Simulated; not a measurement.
# Hg2CuHf, r2SCAN: a self-consistent calculation at fixed positions

Program: an electronic-structure code (development build), plane waves with its own PAW datasets. The cell is strained, with displaced atoms. It was generated, and needn't be a real material.

## Input

Lengths are in Å, energies in eV and positions fractional. Keys for the starting density, mixing and convergence are left out.

```yaml
crystal:
  lattice:
    - [0.07585, 3.4874, 3.423339]
    - [3.697303, -0.113893, 3.613082]
    - [3.505613, 3.485454, 0.077796]
  atoms:
    - { symbol: Hg, position: [0.001911, 0.978342, 0.992727] }
    - { symbol: Hg, position: [0.693303, 0.763618, 0.823512] }
    - { symbol: Cu, position: [0.50058, 0.413227, 0.520609] }
    - { symbol: Hf, position: [0.209594, 0.262019, 0.258883] }
kpoints:
  mp_grid: { grid: [5, 4, 5], shift: [0.0, 0.5, 0.0] }
magnetization:
  spin_polarized: false
scf:
  occupations: { method: methfessel_paxton, width: 0.0936 }
  lower_state_search: "off"
hamiltonian:
  pseudopotentials: { kind: paw }
  xc: r2scan
basis:
  ecutwfc: 500
```

## Result

- Free energy: -50018.4955 eV per cell, -12504.6239 eV per atom (its zero depends on the PAW datasets)
- Energy extrapolated to zero smearing: -50018.4950 eV per cell
- Valence electrons: 85
- k-points at the start of the run: 50
- Spin: not polarised

Electrons near each atom are the smooth valence density's integral over a sphere (radii in Å: Hg 1.40, Cu 1.40, Hf 1.40). The spheres may overlap, only waves up to 11 Å⁻¹ are summed, and the values aren't ionic charges.

| Atom | Electrons |
|---|---|
| Hg 1 | 18.71 |
| Hg 2 | 18.58 |
| Cu 3 | 18.34 |
| Hf 4 | 23.62 |

Long-wave Fourier components of the smooth valence density, as its integral over the cell times exp(-iG·r), in electrons:

| h k l | d, Å | Re | Im |
|---|---|---|---|
| 0 1 0 | 4.264 | 1.10 | -11.5 |
| 1 1 1 | 4.086 | -5.24 | 1.19 |
| 1 0 0 | 3.967 | -1.29 | -5.38 |
| 0 0 1 | 3.967 | 4.63 | -3.75 |
| 0 1 1 | 3.554 | -2.77 | 18.8 |
| 1 0 1 | 3.541 | -3.10 | -3.88 |
| 1 1 0 | 3.471 | -4.83 | 2.66 |
| 1 2 1 | 2.582 | 44.0 | 12.1 |
| 1 -1 0 | 2.548 | 46.1 | 0.96 |
| 0 1 -1 | 2.517 | 45.8 | 12.8 |
| 1 1 2 | 2.471 | 45.7 | 0.60 |
| 2 1 1 | 2.442 | 45.8 | 13.9 |
| 1 0 -1 | 2.395 | 43.3 | 12.7 |
| 0 2 1 | 2.210 | -1.00 | -1.15 |

This state isn't known to be the ground state.
